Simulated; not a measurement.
# BiS, r2SCANh: a self-consistent calculation at fixed positions

Program: an electronic-structure code (development build), plane waves with its own PAW datasets. The cell is a known structure type with other elements put in, at an estimated volume. It was generated, and needn't be a real material.

## Input

Lengths are in Å, energies in eV and positions fractional. Keys for the starting density, mixing and convergence are left out.

```yaml
crystal:
  lattice:
    - [0.0, 2.942664, 2.942664]
    - [2.942664, 0.0, 2.942664]
    - [2.942664, 2.942664, 0.0]
  atoms:
    - { symbol: Bi, position: [0.0, 0.0, 0.0] }
    - { symbol: S, position: [0.25, 0.25, 0.25] }
kpoints:
  mp_grid: { grid: [3, 3, 3], shift: [0, 0, 0] }
magnetization:
  spin_polarized: false
scf:
  occupations: { method: fermi_dirac }
hamiltonian:
  pseudopotentials: { kind: paw }
  xc: r2scanh
basis:
  ecutwfc: 500
```

## Result

The hybrid ran on the mesh above. Its free energy and density were then corrected to a 5×5×5 mesh, by adding the change that an r2SCAN run showed between the two meshes.

- Free energy: -13314.2768 eV per cell, -6657.1384 eV per atom (its zero depends on the PAW datasets)
- Valence electrons: 21
- k-points at the start of the run: 4
- Spin: not polarised

Electrons near each atom are the smooth valence density's integral over a sphere (radii in Å: Bi 1.40, S 1.32). The spheres may overlap, only waves up to 11 Å⁻¹ are summed, and the values aren't ionic charges.

| Atom | Electrons |
|---|---|
| Bi 1 | 12.91 |
| S 2 | 5.56 |

Long-wave Fourier components of the smooth valence density, as its integral over the cell times exp(-iG·r), in electrons:

| h k l | d, Å | Re | Im |
|---|---|---|---|
| 0 0 1 | 3.398 | 8.87 | -3.17 |
| 0 1 0 | 3.398 | 8.87 | -3.17 |
| 1 0 0 | 3.398 | 8.87 | -3.17 |
| 1 1 1 | 3.398 | 8.87 | 3.17 |
| 0 1 1 | 2.943 | 5.15 | 0.00 |
| 1 0 1 | 2.943 | 5.15 | 0.00 |
| 1 1 0 | 2.943 | 5.15 | 0.00 |
| 0 1 -1 | 2.081 | 5.75 | 0.00 |
| 1 0 -1 | 2.081 | 5.75 | 0.00 |
| 1 1 2 | 2.081 | 5.75 | 0.00 |
| 1 2 1 | 2.081 | 5.75 | 0.00 |
| 1 -1 0 | 2.081 | 5.75 | 0.00 |
| 2 1 1 | 2.081 | 5.75 | 0.00 |
| 0 1 2 | 1.774 | 3.44 | 0.37 |

This state isn't known to be the ground state.
